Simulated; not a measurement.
# Ba2Ti2O6, r2SCAN +U: a self-consistent calculation at fixed positions

Program: an electronic-structure code (development build), plane waves with its own PAW datasets. The cell matches entry 9016624 of the Crystallography Open Database, at 0.992 times its volume per atom.

## Input

Lengths are in Å, energies in eV and positions fractional. Keys for the starting density, mixing and convergence are left out.

```yaml
crystal:
  lattice:
    - [7.98702378, 0.0, 0.0]
    - [0.01142941, 3.99349194, 0.0]
    - [0.01142941, 0.01139949, 3.99348197]
  atoms:
    - { symbol: Ba, position: [0.0, 0.0, 0.0] }
    - { symbol: Ba, position: [0.5, 0.0, 0.0] }
    - { symbol: Ti, position: [0.24465, 0.4893, 0.4893] }
    - { symbol: Ti, position: [0.74465, 0.4893, 0.4893] }
    - { symbol: O, position: [0.25565, 0.5113, 0.02] }
    - { symbol: O, position: [0.75565, 0.5113, 0.02] }
    - { symbol: O, position: [0.01, 0.5113, 0.5113] }
    - { symbol: O, position: [0.51, 0.5113, 0.5113] }
    - { symbol: O, position: [0.25565, 0.02, 0.5113] }
    - { symbol: O, position: [0.75565, 0.02, 0.5113] }
kpoints:
  mp_grid: { grid: [3, 5, 5], shift: [0.0, 0.5, 0.5] }
magnetization:
  spin_polarized: true
scf:
  occupations: { method: fermi_dirac }
hamiltonian:
  pseudopotentials: { kind: paw }
  xc: r2scan
  hubbard:
    projectors: all-electron-ortho-atomic
    sites: [{ species: Ti, l: d, u_eff: 3.09 }]
basis:
  ecutwfc: 500
```

## Result

- Free energy: -20362.3382 eV per cell, -2036.2338 eV per atom (its zero depends on the PAW datasets)
- Energy extrapolated to zero smearing: -20362.3382 eV per cell
- Valence electrons: 80
- k-points at the start of the run: 24
- Spin: collinear, with every site's spin moment under 0.01 μB

Electrons near each atom are the smooth valence density's integral over a sphere (radii in Å: Ba 1.40, Ti 1.40, O 0.95). The spheres may overlap, only waves up to 11 Å⁻¹ are summed, and the values aren't ionic charges.

| Atom | Electrons |
|---|---|
| Ba 1 | 7.45 |
| Ba 2 | 7.45 |
| Ti 3 | 11.83 |
| Ti 4 | 11.83 |
| O 5 | 5.78 |
| O 6 | 5.78 |
| O 7 | 5.78 |
| O 8 | 5.78 |
| O 9 | 5.78 |
| O 10 | 5.78 |

Long-wave Fourier components of the smooth valence density, as its integral over the cell times exp(-iG·r), in electrons:

| h k l | d, Å | Re | Im |
|---|---|---|---|
| 2 0 0 | 3.994 | -17.0 | -1.02 |
| 0 1 0 | 3.994 | -17.0 | -1.02 |
| 0 0 1 | 3.994 | -17.0 | -1.02 |
| 0 1 1 | 2.828 | 11.0 | 4.10 |
| 2 0 1 | 2.828 | 11.0 | 4.10 |
| 2 1 0 | 2.828 | 11.0 | 4.10 |
| 2 0 -1 | 2.820 | 10.8 | 0.00 |
| 2 -1 0 | 2.820 | 10.8 | 0.00 |
| 0 1 -1 | 2.820 | 10.8 | 0.00 |
| 2 1 1 | 2.312 | 13.8 | -8.21 |
| 2 -1 -1 | 2.303 | 14.2 | 2.75 |
| 2 1 -1 | 2.303 | 14.2 | -2.75 |
| 2 -1 1 | 2.303 | 14.2 | -2.75 |
| 4 0 0 | 1.997 | 29.2 | -2.04 |

This state isn't known to be the ground state.
